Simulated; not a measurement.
# Zn18O18, r2SCAN +U: a self-consistent calculation at fixed positions

Program: an electronic-structure code (development build), plane waves with its own PAW datasets. The cell is a crystal's, with a point defect. It was generated, and needn't be a real material.

## Input

Lengths are in Å, energies in eV and positions fractional. Keys for the starting density, mixing and convergence are left out.

```yaml
crystal:
  lattice:
    - [9.73297897, 0.0, 0.0]
    - [-4.86648948, 8.42900704, 0.0]
    - [0.0, 0.0, 5.23958701]
  atoms:
    - { symbol: Zn, position: [0.111111111, 0.888888889, 0.0] }
    - { symbol: Zn, position: [0.111111111, 0.222222222, 0.0] }
    - { symbol: Zn, position: [0.119733067, 0.559866533, 0.004694655] }
    - { symbol: Zn, position: [0.444444444, 0.888888889, 0.0] }
    - { symbol: Zn, position: [0.444444444, 0.222222222, 0.0] }
    - { symbol: Zn, position: [0.444444444, 0.555555556, 0.0] }
    - { symbol: Zn, position: [0.777777778, 0.888888889, 0.0] }
    - { symbol: Zn, position: [0.7734668, 0.213600267, 0.004694655] }
    - { symbol: Zn, position: [0.7734668, 0.559866533, 0.004694655] }
    - { symbol: Zn, position: [0.222222222, 0.777777778, 0.5] }
    - { symbol: Zn, position: [0.222222222, 0.111111111, 0.5] }
    - { symbol: Zn, position: [0.222222222, 0.444444444, 0.5] }
    - { symbol: Zn, position: [0.555555556, 0.777777778, 0.5] }
    - { symbol: Zn, position: [0.555555556, 0.111111111, 0.5] }
    - { symbol: Zn, position: [0.555555556, 0.444444444, 0.5] }
    - { symbol: Zn, position: [0.888888889, 0.777777778, 0.5] }
    - { symbol: Zn, position: [0.888888889, 0.111111111, 0.5] }
    - { symbol: Zn, position: [0.888888889, 0.444444444, 0.485356764] }
    - { symbol: O, position: [0.111111111, 0.888888889, 0.379] }
    - { symbol: O, position: [0.111111111, 0.222222222, 0.379] }
    - { symbol: O, position: [0.111111111, 0.555555556, 0.379] }
    - { symbol: O, position: [0.444444444, 0.888888889, 0.379] }
    - { symbol: O, position: [0.444444444, 0.222222222, 0.379] }
    - { symbol: O, position: [0.444444444, 0.555555556, 0.379] }
    - { symbol: O, position: [0.777777778, 0.888888889, 0.379] }
    - { symbol: O, position: [0.777777778, 0.222222222, 0.379] }
    - { symbol: O, position: [0.777777778, 0.555555556, 0.379] }
    - { symbol: O, position: [0.222222222, 0.777777778, 0.879] }
    - { symbol: O, position: [0.222222222, 0.111111111, 0.879] }
    - { symbol: O, position: [0.222222222, 0.444444444, 0.879] }
    - { symbol: O, position: [0.555555556, 0.777777778, 0.879] }
    - { symbol: O, position: [0.555555556, 0.111111111, 0.879] }
    - { symbol: O, position: [0.555555556, 0.444444444, 0.879] }
    - { symbol: O, position: [0.888888889, 0.777777778, 0.879] }
    - { symbol: O, position: [0.888888889, 0.111111111, 0.879] }
    - { symbol: O, position: [0.888888889, 0.444444444, 0.879], spin: 1.0 }
kpoints:
  mp_grid: { grid: [2, 2, 4], shift: [0.0, 0.0, 0.5] }
magnetization:
  spin_polarized: true
scf:
  occupations: { method: fermi_dirac, width: 0.0279 }
hamiltonian:
  pseudopotentials: { kind: paw }
  xc: r2scan
  hubbard:
    projectors: all-electron-ortho-atomic
    sites: [{ species: O, l: p, u_eff: 6.76 }]
basis:
  ecutwfc: 500
total_charge: 1
```

## Result

- Free energy: -70083.7249 eV per cell, -1946.7701 eV per atom (its zero depends on the PAW datasets)
- Energy extrapolated to zero smearing: -70083.7249 eV per cell
- Valence electrons: 323
- k-points at the start of the run: 8 (the crystal's symmetry wasn't imposed)
- Spin: collinear

Electrons near each atom are the smooth valence density's integral over a sphere (radii in Å: Zn 1.40, O 0.95). The spheres may overlap, only waves up to 11 Å⁻¹ are summed, and the values aren't ionic charges. The spin moments are the program's own, from other spheres that don't overlap.

| Atom | Electrons | Spin moment, μB |
|---|---|---|
| Zn 1 | 11.72 | 0.00 |
| Zn 2 | 11.72 | 0.00 |
| Zn 3 | 11.72 | 0.02 |
| Zn 4 | 11.72 | 0.00 |
| Zn 5 | 11.72 | 0.00 |
| Zn 6 | 11.72 | 0.00 |
| Zn 7 | 11.71 | 0.01 |
| Zn 8 | 11.68 | 0.04 |
| Zn 9 | 11.68 | 0.04 |
| Zn 10 | 11.72 | 0.00 |
| Zn 11 | 11.72 | 0.00 |
| Zn 12 | 11.72 | 0.00 |
| Zn 13 | 11.72 | 0.00 |
| Zn 14 | 11.72 | 0.00 |
| Zn 15 | 11.72 | 0.00 |
| Zn 16 | 11.72 | 0.00 |
| Zn 17 | 11.72 | 0.00 |
| Zn 18 | 11.72 | 0.01 |
| O 19 | 5.83 | 0.00 |
| O 20 | 5.83 | 0.00 |
| O 21 | 5.84 | 0.00 |
| O 22 | 5.83 | 0.00 |
| O 23 | 5.83 | 0.00 |
| O 24 | 5.83 | 0.00 |
| O 25 | 5.83 | 0.00 |
| O 26 | 5.84 | 0.01 |
| O 27 | 5.84 | 0.01 |
| O 28 | 5.84 | 0.01 |
| O 29 | 5.83 | 0.00 |
| O 30 | 5.84 | 0.01 |
| O 31 | 5.83 | 0.00 |
| O 32 | 5.84 | 0.01 |
| O 33 | 5.84 | 0.01 |
| O 34 | 5.83 | 0.03 |
| O 35 | 5.83 | 0.03 |
| O 36 | 5.58 | 0.70 |

Long-wave Fourier components of the smooth valence density, as its integral over the cell times exp(-iG·r), in electrons:

| h k l | d, Å | Re | Im |
|---|---|---|---|
| 1 0 0 | 8.429 | -1.20 | -0.58 |
| 0 1 0 | 8.429 | 1.04 | 0.76 |
| 1 -1 0 | 8.429 | 1.04 | 0.76 |
| 0 0 1 | 5.240 | -0.27 | -2.07 |
| 1 1 0 | 4.867 | 0.80 | 1.41 |
| 2 -1 0 | 4.867 | 0.80 | 1.41 |
| 1 -2 0 | 4.867 | -1.55 | 0.00 |
| 1 0 1 | 4.450 | 0.05 | -1.60 |
| 1 0 -1 | 4.450 | -2.07 | 0.69 |
| 0 1 1 | 4.450 | 0.41 | 2.12 |
| 0 1 -1 | 4.450 | 1.30 | -0.81 |
| 1 -1 1 | 4.450 | 0.41 | 2.12 |
| 1 -1 -1 | 4.450 | 1.30 | -0.81 |
| 2 0 0 | 4.215 | -1.31 | -1.49 |

This state isn't known to be the ground state.
